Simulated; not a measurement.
# Ge2Se6Sr4, r2SCAN: a self-consistent calculation at fixed positions

Program: an electronic-structure code (development build), plane waves with its own PAW datasets. The cell is a known structure type with other elements put in, then strained and with its atoms displaced. It was generated, and needn't be a real material.

## Input

Lengths are in Å, energies in eV and positions fractional. Keys for the starting density, mixing and convergence are left out.

```yaml
crystal:
  lattice:
    - [0.179873, 7.459849, 0.000244]
    - [6.64457, -3.573807, -0.102187]
    - [4.407655, 0.099434, -7.177303]
  atoms:
    - { symbol: Ge, position: [0.156234, 0.472862, 0.865808] }
    - { symbol: Ge, position: [0.320442, 0.477211, 0.362478] }
    - { symbol: Se, position: [0.171502, 0.195521, 0.743017] }
    - { symbol: Se, position: [0.04806, 0.250035, 0.206616] }
    - { symbol: Se, position: [0.522962, 0.876936, 0.72626] }
    - { symbol: Se, position: [0.363091, 0.896434, 0.194927] }
    - { symbol: Se, position: [0.865716, 0.521507, 0.75256] }
    - { symbol: Se, position: [0.662542, 0.528269, 0.260718] }
    - { symbol: Sr, position: [0.475126, 0.107221, 0.838388] }
    - { symbol: Sr, position: [0.654493, 0.141136, 0.322469] }
    - { symbol: Sr, position: [0.77212, 0.715872, 0.905717] }
    - { symbol: Sr, position: [0.974947, 0.769432, 0.360727] }
kpoints:
  mp_grid: { grid: [3, 3, 3], shift: [0.5, 0.0, 0.5] }
magnetization:
  spin_polarized: false
scf:
  occupations: { method: fermi_dirac, width: 0.0213 }
  lower_state_search: "off"
hamiltonian:
  pseudopotentials: { kind: paw }
  xc: r2scan
basis:
  ecutwfc: 500
```

## Result

- Free energy: -55705.9929 eV per cell, -4642.1661 eV per atom (its zero depends on the PAW datasets)
- Energy extrapolated to zero smearing: -55705.9929 eV per cell
- Valence electrons: 164
- k-points at the start of the run: 14
- Spin: not polarised

Electrons near each atom are the smooth valence density's integral over a sphere (radii in Å: Ge 1.40, Se 1.40, Sr 1.40). The spheres may overlap, only waves up to 11 Å⁻¹ are summed, and the values aren't ionic charges.

| Atom | Electrons |
|---|---|
| Ge 1 | 12.76 |
| Ge 2 | 12.63 |
| Se 3 | 15.10 |
| Se 4 | 15.21 |
| Se 5 | 15.32 |
| Se 6 | 15.34 |
| Se 7 | 15.29 |
| Se 8 | 15.42 |
| Sr 9 | 8.42 |
| Sr 10 | 8.23 |
| Sr 11 | 8.28 |
| Sr 12 | 8.19 |

Long-wave Fourier components of the smooth valence density, as its integral over the cell times exp(-iG·r), in electrons:

| h k l | d, Å | Re | Im |
|---|---|---|---|
| 0 0 1 | 7.110 | 7.96 | -0.81 |
| 0 1 1 | 6.424 | 0.98 | 2.76 |
| 1 0 0 | 6.352 | -2.93 | -10.1 |
| 1 -1 0 | 6.120 | -4.67 | 7.98 |
| 0 1 0 | 5.682 | -15.8 | -4.20 |
| 1 0 1 | 5.648 | 5.09 | 3.95 |
| 1 -1 -1 | 5.490 | -4.93 | 8.32 |
| 0 1 2 | 4.187 | 0.63 | -15.7 |
| 1 0 -1 | 4.160 | 4.89 | -9.30 |
| 1 -1 1 | 4.090 | -7.26 | -5.25 |
| 1 1 1 | 3.927 | -16.2 | -58.1 |
| 1 -2 -1 | 3.766 | 17.7 | -60.0 |
| 2 -1 0 | 3.727 | 55.8 | -0.20 |
| 0 1 -1 | 3.597 | 2.43 | -3.82 |

This state isn't known to be the ground state.
